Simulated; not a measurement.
# WBr2O2, r2SCAN with spin-orbit coupling: a self-consistent calculation at fixed positions

Program: an electronic-structure code (development build), plane waves with its own PAW datasets. The cell is a known structure type with other elements put in, at an estimated volume. It was generated, and needn't be a real material.

## Input

Lengths are in Å, energies in eV and positions fractional. Keys for the starting density, mixing and convergence are left out.

```yaml
crystal:
  lattice:
    - [0.0, 3.565358, 0.0]
    - [3.422466, 0.0, 0.0]
    - [1.711233, 1.782679, -7.591211]
  atoms:
    - { symbol: W, position: [0.0, 0.0, 0.0] }
    - { symbol: Br, position: [0.16072, 0.16072, 0.67856] }
    - { symbol: Br, position: [0.83928, 0.83928, 0.32144] }
    - { symbol: O, position: [0.5, 0.0, 0.0] }
    - { symbol: O, position: [0.0, 0.5, 0.0] }
kpoints:
  mp_grid: { grid: [5, 5, 3], shift: [0.0, 0.0, 0.5] }
magnetization:
  noncollinear: true
  spin_orbit: true
scf:
  occupations: { method: gaussian, width: 0.0352 }
hamiltonian:
  pseudopotentials: { kind: paw_fr }
  xc: r2scan
basis:
  ecutwfc: 500
```

## Result

- Free energy: -17089.4072 eV per cell, -3417.8814 eV per atom (its zero depends on the PAW datasets)
- Energy extrapolated to zero smearing: -17089.4065 eV per cell
- Valence electrons: 40
- k-points at the start of the run: 38
- Spin: spinor wavefunctions, with every site's spin moment under 0.01 μB

Electrons near each atom are the smooth valence density's integral over a sphere (radii in Å: W 1.40, Br 1.40, O 0.95). The spheres may overlap, only waves up to 11 Å⁻¹ are summed, and the values aren't ionic charges.

| Atom | Electrons |
|---|---|
| W 1 | 14.77 |
| Br 2 | 6.14 |
| Br 3 | 6.14 |
| O 4 | 6.05 |
| O 5 | 6.22 |

Long-wave Fourier components of the smooth valence density, as the integral over the cell of the density times exp(-iG·r), in electrons:

| h k l | d, Å | Re | Im |
|---|---|---|---|
| 0 0 1 | 7.591 | 18.4 | 0.00 |
| 0 0 2 | 3.796 | 13.7 | 0.00 |
| 1 0 0 | 3.471 | 12.1 | 0.00 |
| 1 0 1 | 3.471 | 12.1 | 0.00 |
| 0 1 0 | 3.339 | 11.6 | 0.00 |
| 0 1 1 | 3.339 | 11.6 | 0.00 |
| 1 0 2 | 2.915 | 1.60 | 0.00 |
| 1 0 -1 | 2.915 | 1.60 | 0.00 |
| 0 1 2 | 2.835 | 1.66 | 0.00 |
| 0 1 -1 | 2.835 | 1.66 | 0.00 |
| 0 0 3 | 2.530 | 17.6 | 0.00 |
| 1 1 1 | 2.469 | 1.47 | 0.00 |
| 1 -1 0 | 2.469 | 1.47 | 0.00 |
| 1 1 0 | 2.348 | -3.46 | 0.00 |

This state isn't known to be the ground state.
